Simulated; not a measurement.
# WCu2Se4, PBE: a self-consistent calculation at fixed positions

Program: an electronic-structure code (development build), plane waves with its own PAW datasets. The cell is a known structure type with other elements put in, then strained and with its atoms displaced. It was generated, and needn't be a real material.

## Input

Lengths are in Å, energies in eV and positions fractional. Keys for the starting density, mixing and convergence are left out.

```yaml
crystal:
  lattice:
    - [0.007941, 5.847934, -0.009392]
    - [5.848167, 0.007941, 0.004875]
    - [2.923546, 2.936622, -5.392027]
  atoms:
    - { symbol: W, position: [0.008513, 0.998113, 0.999296] }
    - { symbol: Cu, position: [0.99436, 0.497042, 0.007106] }
    - { symbol: Cu, position: [0.497457, 0.003339, 0.004005] }
    - { symbol: Se, position: [0.353002, 0.3456, 0.763377] }
    - { symbol: Se, position: [0.637196, 0.117302, 0.245711] }
    - { symbol: Se, position: [0.913228, 0.907682, 0.741159] }
    - { symbol: Se, position: [0.101986, 0.664436, 0.239667] }
kpoints:
  mp_grid: { grid: [4, 4, 4], shift: [0.5, 0.0, 0.0] }
magnetization:
  spin_polarized: false
scf:
  occupations: { method: fermi_dirac }
  lower_state_search: "off"
hamiltonian:
  pseudopotentials: { kind: paw }
  xc: pbe
basis:
  ecutwfc: 420
```

## Result

- Free energy: -45513.0711 eV per cell, -6501.8673 eV per atom (its zero depends on the PAW datasets)
- Energy extrapolated to zero smearing: -45513.0704 eV per cell
- Valence electrons: 116
- k-points at the start of the run: 32
- Spin: not polarised

Electrons near each atom are the smooth valence density's integral over a sphere (radii in Å: W 1.40, Cu 1.40, Se 1.40). The spheres may overlap, only waves up to 11 Å⁻¹ are summed, and the values aren't ionic charges.

| Atom | Electrons |
|---|---|
| W 1 | 12.88 |
| Cu 2 | 18.55 |
| Cu 3 | 18.59 |
| Se 4 | 15.25 |
| Se 5 | 15.12 |
| Se 6 | 15.17 |
| Se 7 | 15.36 |

Long-wave Fourier components of the smooth valence density, as its integral over the cell times exp(-iG·r), in electrons:

| h k l | d, Å | Re | Im |
|---|---|---|---|
| 0 0 1 | 5.390 | 47.3 | -1.19 |
| 1 0 1 | 5.147 | 16.1 | -0.66 |
| 0 1 0 | 5.144 | 17.8 | -1.81 |
| 0 1 1 | 5.137 | 15.7 | -0.45 |
| 1 0 0 | 5.133 | 16.4 | -1.85 |
| 1 1 1 | 4.141 | -21.5 | 1.30 |
| 1 -1 0 | 4.130 | -21.8 | -5.87 |
| 1 1 2 | 3.285 | -23.6 | -44.0 |
| 1 -1 1 | 3.284 | -24.9 | 44.3 |
| 1 1 0 | 3.282 | -19.4 | 43.0 |
| 1 -1 -1 | 3.272 | -20.8 | -47.6 |
| 1 0 2 | 3.066 | 4.62 | -2.37 |
| 0 1 -1 | 3.064 | 1.15 | -1.98 |
| 0 1 2 | 3.059 | 4.83 | -0.65 |

This state isn't known to be the ground state.
